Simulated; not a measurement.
# Mn2S2, PBE with spin-orbit coupling: a self-consistent calculation at fixed positions

Program: an electronic-structure code (development build), plane waves with its own PAW datasets. The cell is a known structure type with other elements put in, at an estimated volume, with no exact symmetry. It was generated, and needn't be a real material.

## Input

Lengths are in Å, energies in eV and positions fractional. Keys for the starting density, mixing and convergence are left out.

```yaml
crystal:
  lattice:
    - [-0.132203, 2.790354, 2.769822]
    - [2.734596, -0.09227, 2.72989]
    - [5.33041, 5.362062, -0.045758]
  atoms:
    - { symbol: Mn, position: [0.034248, 0.012326, 0.000414], spin: 4.42, spin_axis: [0.0, 0.0, 1.0] }
    - { symbol: S, position: [0.262287, 0.161473, 0.127453] }
    - { symbol: Mn, position: [0.034248, 0.012326, 0.500414], spin: 4.42, spin_axis: [0.86603, 0.0, 0.5] }
    - { symbol: S, position: [0.262287, 0.161473, 0.627453] }
kpoints:
  mp_grid: { grid: [5, 6, 3], shift: [0.5, 0.5, 0.5] }
magnetization:
  noncollinear: true
  spin_orbit: true
scf:
  occupations: { method: fermi_dirac }
hamiltonian:
  pseudopotentials: { kind: paw_fr }
  xc: pbe
basis:
  ecutwfc: 420
```

## Result

The moments were held by a constraint that the input above leaves out: spin_locking {"lock_directions": true}.

- Free energy: -9602.1439 eV per cell, -2400.5360 eV per atom (its zero depends on the PAW datasets)
- Energy extrapolated to zero smearing: -9602.1053 eV per cell
- Valence electrons: 42
- k-points at the start of the run: 90
- Spin: spinor wavefunctions
- Total spin moment of the cell: about (3.9, 0.0, 6.8) μB

Electrons near each atom are the smooth valence density's integral over a sphere (radii in Å: Mn 1.40, S 1.32). The spheres may overlap, only waves up to 11 Å⁻¹ are summed, and the values aren't ionic charges. The spin moments are the program's own, under a smooth weight round each atom that overlaps its neighbours', so an atom can show some of a neighbour's spin and they needn't add up to the total.

| Atom | Electrons | Spin moment (x, y, z), μB |
|---|---|---|
| Mn 1 | 14.50 | 0.02, 0.00, 3.70 |
| S 2 | 5.70 | 0.04, 0.00, 0.32 |
| Mn 3 | 14.50 | 3.19, 0.00, 1.87 |
| S 4 | 5.70 | 0.25, 0.00, 0.20 |

Long-wave Fourier components of the smooth valence density, as its integral over the cell times exp(-iG·r), in electrons:

| h k l | d, Å | Re | Im |
|---|---|---|---|
| 1 0 0 | 3.305 | 20.8 | -10.9 |
| 0 1 0 | 3.242 | 24.7 | -6.82 |
| 0 0 2 | 3.137 | 21.0 | -5.85 |
| 1 1 2 | 3.102 | 17.5 | -1.21 |
| 1 0 2 | 2.776 | 14.7 | -3.90 |
| 1 1 0 | 2.761 | 14.8 | -7.89 |
| 0 1 2 | 2.760 | 15.6 | -3.96 |
| 1 -1 0 | 2.032 | 16.8 | -3.16 |
| 1 0 -2 | 1.974 | 16.2 | -3.19 |
| 2 1 2 | 1.962 | 14.1 | -6.71 |
| 0 1 -2 | 1.953 | 16.0 | -0.29 |
| 1 2 2 | 1.930 | 14.2 | -4.26 |
| 1 1 4 | 1.890 | 14.5 | -3.73 |
| 2 0 2 | 1.713 | 11.5 | -4.85 |
